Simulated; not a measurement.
# Mo4S8Ga, PBE: a self-consistent calculation at fixed positions

Program: an electronic-structure code (development build), plane waves with its own PAW datasets. The cell is strained, with displaced atoms. It was generated, and needn't be a real material.

## Input

Lengths are in Å, energies in eV and positions fractional. Keys for the starting density, mixing and convergence are left out.

```yaml
crystal:
  lattice:
    - [-0.062137, 4.881736, 5.241584]
    - [4.840995, 0.050386, 5.129061]
    - [4.972943, 4.901161, -0.081563]
  atoms:
    - { symbol: Mo, position: [0.420507, 0.395585, 0.363029] }
    - { symbol: Mo, position: [0.854025, 0.363902, 0.437008] }
    - { symbol: Mo, position: [0.37363, 0.376021, 0.829254] }
    - { symbol: Mo, position: [0.377267, 0.851757, 0.36416] }
    - { symbol: S, position: [0.659627, 0.624931, 0.626847] }
    - { symbol: S, position: [0.096905, 0.652902, 0.620157] }
    - { symbol: S, position: [0.622237, 0.647442, 0.070188] }
    - { symbol: S, position: [0.651378, 0.126809, 0.62224] }
    - { symbol: S, position: [0.141077, 0.142158, 0.149029] }
    - { symbol: S, position: [0.555991, 0.079464, 0.200347] }
    - { symbol: S, position: [0.160315, 0.116428, 0.601547] }
    - { symbol: S, position: [0.120927, 0.61169, 0.123305] }
    - { symbol: Ga, position: [0.991752, 0.002236, 0.010381] }
kpoints:
  mp_grid: { grid: [3, 3, 3], shift: [0.5, 0.5, 0.0] }
magnetization:
  spin_polarized: false
scf:
  occupations: { method: fermi_dirac }
  lower_state_search: "off"
hamiltonian:
  pseudopotentials: { kind: paw }
  xc: pbe
basis:
  ecutwfc: 420
```

## Result

- Free energy: -30828.0824 eV per cell, -2371.3910 eV per atom (its zero depends on the PAW datasets)
- Energy extrapolated to zero smearing: -30827.9586 eV per cell
- Valence electrons: 117
- k-points at the start of the run: 14
- Spin: not polarised

Electrons near each atom are the smooth valence density's integral over a sphere (radii in Å: Mo 1.40, S 1.32, Ga 1.40). The spheres may overlap, only waves up to 11 Å⁻¹ are summed, and the values aren't ionic charges.

| Atom | Electrons |
|---|---|
| Mo 1 | 12.54 |
| Mo 2 | 12.79 |
| Mo 3 | 12.60 |
| Mo 4 | 13.03 |
| S 5 | 5.34 |
| S 6 | 5.33 |
| S 7 | 5.25 |
| S 8 | 5.62 |
| S 9 | 5.59 |
| S 10 | 5.62 |
| S 11 | 5.47 |
| S 12 | 5.40 |
| Ga 13 | 12.03 |

Long-wave Fourier components of the smooth valence density, as the integral over the cell of the density times exp(-iG·r), in electrons:

| h k l | d, Å | Re | Im |
|---|---|---|---|
| 0 0 1 | 5.865 | -11.2 | -13.6 |
| 1 0 0 | 5.830 | -8.62 | -13.1 |
| 1 1 1 | 5.745 | -11.2 | 12.1 |
| 0 1 0 | 5.665 | -5.29 | -13.1 |
| 1 1 0 | 5.223 | 13.4 | -1.12 |
| 0 1 1 | 4.935 | 15.6 | -0.67 |
| 1 0 1 | 4.866 | 8.54 | 0.38 |
| 1 0 -1 | 3.658 | 12.4 | -6.87 |
| 2 1 1 | 3.572 | 12.1 | 9.90 |
| 0 1 -1 | 3.549 | 8.34 | 8.16 |
| 1 2 1 | 3.521 | 10.8 | 5.79 |
| 1 1 2 | 3.490 | 10.6 | -6.22 |
| 1 -1 0 | 3.440 | 9.49 | -1.69 |
| 2 1 0 | 3.147 | 18.0 | -10.3 |

This state isn't known to be the ground state.
